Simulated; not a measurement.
# CrF2, PBE with spin-orbit coupling: a self-consistent calculation at fixed positions

Program: an electronic-structure code (development build), plane waves with its own PAW datasets. The cell is a known structure type with other elements put in, at an estimated volume. It was generated, and needn't be a real material.

## Input

Lengths are in Å, energies in eV and positions fractional. Keys for the starting density, mixing and convergence are left out.

```yaml
crystal:
  lattice:
    - [0.0, 2.420227, 2.420227]
    - [2.420227, 0.0, 2.420227]
    - [2.420227, 2.420227, 0.0]
  atoms:
    - { symbol: Cr, position: [0.0, 0.0, 0.0], spin: 3, spin_axis: [0.0, 0.70711, 0.70711] }
    - { symbol: F, position: [0.25, 0.25, 0.25] }
    - { symbol: F, position: [0.75, 0.75, 0.75] }
kpoints:
  mp_grid: { grid: [6, 6, 6], shift: [0.0, 0.0, 0.0] }
magnetization:
  noncollinear: true
  spin_orbit: true
scf:
  occupations: { method: fermi_dirac, width: 0.0757 }
hamiltonian:
  pseudopotentials: { kind: paw_fr }
  xc: pbe
basis:
  ecutwfc: 420
```

## Result

- Free energy: -4994.3775 eV per cell, -1664.7925 eV per atom (its zero depends on the PAW datasets)
- Energy extrapolated to zero smearing: -4994.3518 eV per cell
- Valence electrons: 28
- k-points at the start of the run: 46
- Spin: spinor wavefunctions
- Total spin moment of the cell: about (0.0, 2.8, 2.8) μB

Electrons near each atom are the smooth valence density's integral over a sphere (radii in Å: Cr 1.40, F 0.96). The spheres may overlap, only waves up to 11 Å⁻¹ are summed, and the values aren't ionic charges. The spin moments are the program's own, under a smooth weight round each atom that overlaps its neighbours', so an atom can show some of a neighbour's spin and they needn't add up to the total.

| Atom | Electrons | Spin moment (x, y, z), μB |
|---|---|---|
| Cr 1 | 13.55 | 0.00, 2.41, 2.41 |
| F 2 | 6.81 | 0.00, 0.36, 0.36 |
| F 3 | 6.81 | 0.00, 0.36, 0.36 |

Long-wave Fourier components of the smooth valence density, as its integral over the cell times exp(-iG·r), in electrons:

| h k l | d, Å | Re | Im |
|---|---|---|---|
| 0 0 1 | 2.795 | 9.02 | 0.00 |
| 0 1 0 | 2.795 | 9.02 | 0.00 |
| 1 0 0 | 2.795 | 9.02 | 0.00 |
| 1 1 1 | 2.795 | 9.02 | 0.00 |
| 0 1 1 | 2.420 | -1.47 | 0.00 |
| 1 0 1 | 2.420 | -1.47 | 0.00 |
| 1 1 0 | 2.420 | -1.47 | 0.00 |
| 0 1 -1 | 1.711 | 12.2 | 0.00 |
| 1 0 -1 | 1.711 | 12.2 | 0.00 |
| 1 1 2 | 1.711 | 12.2 | 0.00 |
| 1 2 1 | 1.711 | 12.2 | 0.00 |
| 1 -1 0 | 1.711 | 12.2 | 0.00 |
| 2 1 1 | 1.711 | 12.2 | 0.00 |
| 0 1 2 | 1.460 | 4.37 | 0.00 |

This state isn't known to be the ground state.
